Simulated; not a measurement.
# Cs2La2Cd2Te6, PBE: a self-consistent calculation at fixed positions

Program: an electronic-structure code (development build), plane waves with its own PAW datasets. The cell is a slab in vacuum. It was generated, and needn't be a real material.

## Input

Lengths are in Å, energies in eV and positions fractional. Keys for the starting density, mixing and convergence are left out.

```yaml
crystal:
  lattice:
    - [12.857742, 0.0, 0.0]
    - [2.383816, 10.503598, 0.0]
    - [0.0, 0.0, 17.35644641]
  atoms:
    - { symbol: Cs, position: [0.67779, 0.304166, 0.54480104] }
    - { symbol: Cs, position: [0.214607, 0.307743, 0.54497248] }
    - { symbol: La, position: [0.43105, 0.838519, 0.5538432] }
    - { symbol: La, position: [0.985153, 0.939636, 0.46596752] }
    - { symbol: Cd, position: [0.700945, 0.868787, 0.51838674] }
    - { symbol: Cd, position: [0.179668, 0.664072, 0.57576646] }
    - { symbol: Te, position: [0.676152, 0.649153, 0.58388173] }
    - { symbol: Te, position: [0.180288, 0.992619, 0.53316167] }
    - { symbol: Te, position: [0.500172, 0.111623, 0.53571081] }
    - { symbol: Te, position: [0.025231, 0.643185, 0.47268646] }
    - { symbol: Te, position: [0.380129, 0.548192, 0.57196838] }
    - { symbol: Te, position: [0.952391, 0.243961, 0.41611827] }
kpoints:
  mp_grid: { grid: [2, 2, 1], shift: [0.5, 0.5, 0.0] }
magnetization:
  spin_polarized: false
scf:
  occupations: { method: fermi_dirac }
hamiltonian:
  pseudopotentials: { kind: paw }
  xc: pbe
basis:
  ecutwfc: 420
```

## Result

- Free energy: -82235.8144 eV per cell, -6852.9845 eV per atom (its zero depends on the PAW datasets)
- Energy extrapolated to zero smearing: -82235.6807 eV per cell
- Valence electrons: 176
- k-points at the start of the run: 2
- Spin: not polarised

Electrons near each atom are the smooth valence density's integral over a sphere (radii in Å: Cs 1.40, La 1.40, Cd 1.40, Te 1.40). The spheres may overlap, only waves up to 11 Å⁻¹ are summed, and the values aren't ionic charges.

| Atom | Electrons |
|---|---|
| Cs 1 | 6.69 |
| Cs 2 | 6.69 |
| La 3 | 8.07 |
| La 4 | 8.16 |
| Cd 5 | 18.62 |
| Cd 6 | 18.72 |
| Te 7 | 14.07 |
| Te 8 | 14.16 |
| Te 9 | 14.08 |
| Te 10 | 14.10 |
| Te 11 | 14.13 |
| Te 12 | 14.00 |

Long-wave Fourier components of the smooth valence density, as its integral over the cell times exp(-iG·r), in electrons:

| h k l | d, Å | Re | Im |
|---|---|---|---|
| 0 0 1 | 17.356 | -162 | 28.2 |
| 1 0 0 | 12.539 | 4.49 | -11.6 |
| 0 1 0 | 10.504 | 6.11 | 31.7 |
| 1 0 1 | 10.164 | 5.88 | -12.4 |
| 1 0 -1 | 10.164 | -13.9 | 33.2 |
| 1 1 0 | 9.105 | 0.33 | 9.05 |
| 0 1 1 | 8.986 | -27.6 | -38.0 |
| 0 1 -1 | 8.986 | 10.0 | -21.2 |
| 0 0 2 | 8.678 | 123 | -49.0 |
| 1 1 1 | 8.063 | -3.44 | -9.72 |
| 1 1 -1 | 8.063 | 7.04 | -11.3 |
| 1 -1 0 | 7.296 | -5.77 | 10.6 |
| 1 0 2 | 7.136 | -14.4 | 32.0 |
| 1 0 -2 | 7.136 | 20.0 | -45.9 |

This state isn't known to be the ground state.
